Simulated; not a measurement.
# S4Br4, a composed functional: a self-consistent calculation at fixed positions

Program: an electronic-structure code (development build), plane waves with its own PAW datasets. The cell is a crystal's, with a point defect. It was generated, and needn't be a real material.

## Input

Lengths are in Å, energies in eV and positions fractional. Keys for the starting density, mixing and convergence are left out.

```yaml
crystal:
  lattice:
    - [-13.481266, 0.009941, 0.083225]
    - [-0.013678, -3.398801, 2.554067]
    - [-0.01868, 3.40583, 2.563163]
  atoms:
    - { symbol: S, position: [0.839247, 0.903781, 0.091319] }
    - { symbol: Br, position: [0.155368, 0.082705, 0.88789] }
    - { symbol: Br, position: [0.664933, 0.476328, 0.574801] }
    - { symbol: Br, position: [0.346687, 0.551522, 0.507295] }
    - { symbol: S, position: [0.974011, 0.217631, 0.427803] }
    - { symbol: Br, position: [0.045327, 0.384473, 0.178452] }
    - { symbol: S, position: [0.545336, 0.702879, 0.937423] }
    - { symbol: S, position: [0.461369, 0.885603, 0.656534] }
kpoints:
  mp_grid: { grid: [2, 5, 5], shift: [0.0, 0.5, 0.0] }
magnetization:
  spin_polarized: false
scf:
  occupations: { method: fermi_dirac }
  lower_state_search: "off"
hamiltonian:
  pseudopotentials: { kind: paw }
  xc: { exchange: r2scan, correlation: pbesol }
basis:
  ecutwfc: 500
```

## Result

- Free energy: -14822.7292 eV per cell, -1852.8412 eV per atom (its zero depends on the PAW datasets)
- Energy extrapolated to zero smearing: -14822.7261 eV per cell
- Valence electrons: 52
- k-points at the start of the run: 26
- Spin: not polarised

Electrons near each atom are the smooth valence density's integral over a sphere (radii in Å: S 1.32, Br 1.40). The spheres may overlap, only waves up to 11 Å⁻¹ are summed, and the values aren't ionic charges.

| Atom | Electrons |
|---|---|
| S 1 | 4.95 |
| Br 2 | 6.33 |
| Br 3 | 6.06 |
| Br 4 | 6.26 |
| S 5 | 5.96 |
| Br 6 | 7.16 |
| S 7 | 5.49 |
| S 8 | 5.66 |

Long-wave Fourier components of the smooth valence density, as the integral over the cell of the density times exp(-iG·r), in electrons:

| h k l | d, Å | Re | Im |
|---|---|---|---|
| 1 0 0 | 13.480 | 0.51 | -0.97 |
| 2 0 0 | 6.740 | 8.86 | -2.13 |
| 3 0 0 | 4.494 | 1.31 | -2.61 |
| 0 0 1 | 4.095 | -1.73 | 2.02 |
| 0 1 0 | 4.084 | -1.95 | 0.36 |
| 1 0 1 | 3.930 | 6.87 | -9.19 |
| 1 1 0 | 3.919 | 1.71 | -12.4 |
| 1 0 -1 | 3.906 | 2.70 | 10.2 |
| 1 -1 0 | 3.899 | 6.51 | 11.2 |
| 2 0 1 | 3.517 | 3.24 | -6.06 |
| 2 1 0 | 3.507 | -4.19 | 1.64 |
| 2 0 -1 | 3.483 | -3.05 | -2.95 |
| 2 -1 0 | 3.479 | 4.70 | 3.20 |
| 0 1 -1 | 3.402 | 10.7 | 0.25 |

This state isn't known to be the ground state.
